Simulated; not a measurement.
# Dy2N2, PBE: a self-consistent calculation at fixed positions

Program: an electronic-structure code (development build), plane waves with its own PAW datasets. The cell is a known structure type with other elements put in, at an estimated volume. It was generated, and needn't be a real material.

## Input

Lengths are in Å, energies in eV and positions fractional. Keys for the starting density, mixing and convergence are left out.

```yaml
crystal:
  lattice:
    - [2.4193485, 2.4193485, 0.0]
    - [-2.4193485, 2.4193485, 0.0]
    - [0.0, 0.0, 4.838697]
  atoms:
    - { symbol: Dy, position: [0.0, 0.0, 0.0], spin: 5.0 }
    - { symbol: Dy, position: [0.5, 0.5, 0.5], spin: 5.0 }
    - { symbol: "N", position: [0.0, 0.0, 0.5] }
    - { symbol: "N", position: [0.5, 0.5, 0.0] }
kpoints:
  mp_grid: { grid: [5, 5, 4], shift: [0.0, 0.0, 0.5] }
magnetization:
  spin_polarized: true
scf:
  occupations: { method: fermi_dirac }
hamiltonian:
  pseudopotentials: { kind: paw }
  xc: pbe
basis:
  ecutwfc: 420
```

## Result

- Free energy: -21984.7879 eV per cell, -5496.1970 eV per atom (its zero depends on the PAW datasets)
- Energy extrapolated to zero smearing: -21984.6499 eV per cell
- Valence electrons: 50
- k-points at the start of the run: 50 (the crystal's symmetry wasn't imposed)
- Spin: collinear
- Total spin moment of the cell: about 10.0 μB

Electrons near each atom are the smooth valence density's integral over a sphere (radii in Å: Dy 1.40, N 1.02). The spheres may overlap, only waves up to 11 Å⁻¹ are summed, and the values aren't ionic charges. The spin moments are the program's own, from other spheres that don't overlap.

| Atom | Electrons | Spin moment, μB |
|---|---|---|
| Dy 1 | 17.96 | 4.89 |
| Dy 2 | 17.96 | 4.89 |
| N 3 | 4.85 | 0.05 |
| N 4 | 4.85 | 0.05 |

Long-wave Fourier components of the smooth valence density, as its integral over the cell times exp(-iG·r), in electrons:

| h k l | d, Å | Re | Im |
|---|---|---|---|
| 0 1 1 | 2.794 | 17.2 | 0.00 |
| 0 1 -1 | 2.794 | 17.2 | 0.00 |
| 1 0 1 | 2.794 | 17.2 | 0.00 |
| 1 0 -1 | 2.794 | 17.2 | 0.00 |
| 0 0 2 | 2.419 | 26.6 | 0.00 |
| 1 1 0 | 2.419 | 26.6 | 0.00 |
| 1 -1 0 | 2.419 | 26.6 | 0.00 |
| 0 2 0 | 1.711 | 16.5 | 0.00 |
| 1 1 2 | 1.711 | 16.5 | 0.00 |
| 1 1 -2 | 1.711 | 16.5 | 0.00 |
| 1 -1 2 | 1.711 | 16.5 | 0.00 |
| 1 -1 -2 | 1.711 | 16.5 | 0.00 |
| 2 0 0 | 1.711 | 16.5 | 0.00 |
| 0 1 3 | 1.459 | 8.44 | 0.00 |

This state isn't known to be the ground state. An open f shell has many self-consistent states, and a run often ends in a higher one.
